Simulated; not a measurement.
# S2InLu, PBE: a self-consistent calculation at fixed positions

Program: an electronic-structure code (development build), plane waves with its own PAW datasets. The cell is a known structure type with other elements put in, then strained and with its atoms displaced. It was generated, and needn't be a real material.

## Input

Lengths are in Å, energies in eV and positions fractional. Keys for the starting density, mixing and convergence are left out.

```yaml
crystal:
  lattice:
    - [0.007419, 3.548828, 3.490451]
    - [3.484608, 0.004872, 3.492997]
    - [3.511375, 3.578141, -0.021894]
  atoms:
    - { symbol: S, position: [0.249677, 0.198424, 0.241176] }
    - { symbol: S, position: [0.748002, 0.760399, 0.758751] }
    - { symbol: In, position: [0.981105, 0.035322, 0.973107] }
    - { symbol: Lu, position: [0.49976, 0.443027, 0.542324] }
kpoints:
  mp_grid: { grid: [5, 5, 5], shift: [0.0, 0.0, 0.0] }
magnetization:
  spin_polarized: false
scf:
  occupations: { method: cold, width: 0.0787 }
  lower_state_search: "off"
hamiltonian:
  pseudopotentials: { kind: paw }
  xc: pbe
basis:
  ecutwfc: 420
```

## Result

- Free energy: -22137.8192 eV per cell, -5534.4548 eV per atom (its zero depends on the PAW datasets)
- Energy extrapolated to zero smearing: -22137.8191 eV per cell
- Valence electrons: 50
- k-points at the start of the run: 63
- Spin: not polarised

Electrons near each atom are the smooth valence density's integral over a sphere (radii in Å: S 1.32, In 1.40, Lu 1.40). The spheres may overlap, only waves up to 11 Å⁻¹ are summed, and the values aren't ionic charges.

| Atom | Electrons |
|---|---|
| S 1 | 5.29 |
| S 2 | 5.30 |
| In 3 | 11.39 |
| Lu 4 | 22.66 |

Long-wave Fourier components of the smooth valence density, as its integral over the cell times exp(-iG·r), in electrons:

| h k l | d, Å | Re | Im |
|---|---|---|---|
| 0 0 1 | 4.093 | -9.39 | 6.81 |
| 1 1 1 | 4.059 | -12.2 | -1.49 |
| 0 1 0 | 4.052 | -7.84 | -8.78 |
| 1 0 0 | 4.048 | -10.5 | 1.07 |
| 1 0 1 | 3.561 | 19.4 | -2.52 |
| 1 1 0 | 3.503 | 19.3 | 4.77 |
| 0 1 1 | 3.494 | 20.5 | 0.42 |
| 1 1 2 | 2.506 | 24.6 | -0.67 |
| 0 1 -1 | 2.506 | 21.7 | 6.92 |
| 2 1 1 | 2.489 | 24.7 | 3.09 |
| 1 -1 0 | 2.482 | 23.5 | -3.60 |
| 1 0 -1 | 2.481 | 24.3 | 3.70 |
| 1 2 1 | 2.467 | 22.7 | 6.43 |
| 1 0 2 | 2.151 | -7.11 | 9.15 |

This state isn't known to be the ground state.
